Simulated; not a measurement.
# SbOK3, PBE with spin-orbit coupling: a self-consistent calculation at fixed positions

Program: an electronic-structure code (development build), plane waves with its own PAW datasets. The cell is a known structure type with other elements put in, at an estimated volume. It was generated, and needn't be a real material.

## Input

Lengths are in Å, energies in eV and positions fractional. Keys for the starting density, mixing and convergence are left out.

```yaml
crystal:
  lattice:
    - [5.376302, 0.0, 0.0]
    - [0.0, 5.376302, 0.0]
    - [0.0, 0.0, 5.376302]
  atoms:
    - { symbol: Sb, position: [0.0, 0.0, 0.0] }
    - { symbol: O, position: [0.5, 0.5, 0.5] }
    - { symbol: K, position: [0.5, 0.5, 0.0] }
    - { symbol: K, position: [0.0, 0.5, 0.5] }
    - { symbol: K, position: [0.5, 0.0, 0.5] }
kpoints:
  mp_grid: { grid: [4, 4, 4], shift: [0.5, 0.5, 0.5] }
magnetization:
  noncollinear: true
  spin_orbit: true
scf:
  occupations: { method: fermi_dirac, width: 0.1173 }
hamiltonian:
  pseudopotentials: { kind: paw_fr }
  xc: pbe
basis:
  ecutwfc: 420
```

## Result

- Free energy: -11668.2132 eV per cell, -2333.6426 eV per atom (its zero depends on the PAW datasets)
- Energy extrapolated to zero smearing: -11668.0445 eV per cell
- Valence electrons: 48
- k-points at the start of the run: 4
- Spin: spinor wavefunctions, with every site's spin moment under 0.01 μB

Electrons near each atom are the smooth valence density's integral over a sphere (radii in Å: Sb 1.40, O 0.95, K 1.40). The spheres may overlap, only waves up to 11 Å⁻¹ are summed, and the values aren't ionic charges.

| Atom | Electrons |
|---|---|
| Sb 1 | 13.00 |
| O 2 | 5.47 |
| K 3 | 7.87 |
| K 4 | 7.87 |
| K 5 | 7.87 |

Long-wave Fourier components of the smooth valence density, as its integral over the cell times exp(-iG·r), in electrons:

| h k l | d, Å | Re | Im |
|---|---|---|---|
| 0 0 1 | 5.376 | -0.50 | 0.00 |
| 0 1 0 | 5.376 | -0.50 | 0.00 |
| 1 0 0 | 5.376 | -0.50 | 0.00 |
| 0 1 1 | 3.802 | 9.77 | 0.00 |
| 0 1 -1 | 3.802 | 9.77 | 0.00 |
| 1 0 1 | 3.802 | 9.77 | 0.00 |
| 1 0 -1 | 3.802 | 9.77 | 0.00 |
| 1 1 0 | 3.802 | 9.77 | 0.00 |
| 1 -1 0 | 3.802 | 9.77 | 0.00 |
| 1 1 1 | 3.104 | 20.1 | 0.00 |
| 1 1 -1 | 3.104 | 20.1 | 0.00 |
| 1 -1 1 | 3.104 | 20.1 | 0.00 |
| 1 -1 -1 | 3.104 | 20.1 | 0.00 |
| 0 0 2 | 2.688 | 25.8 | 0.00 |

A later search on this cell and these settings reached a state 11 meV per atom lower, so the state above isn't the ground state.
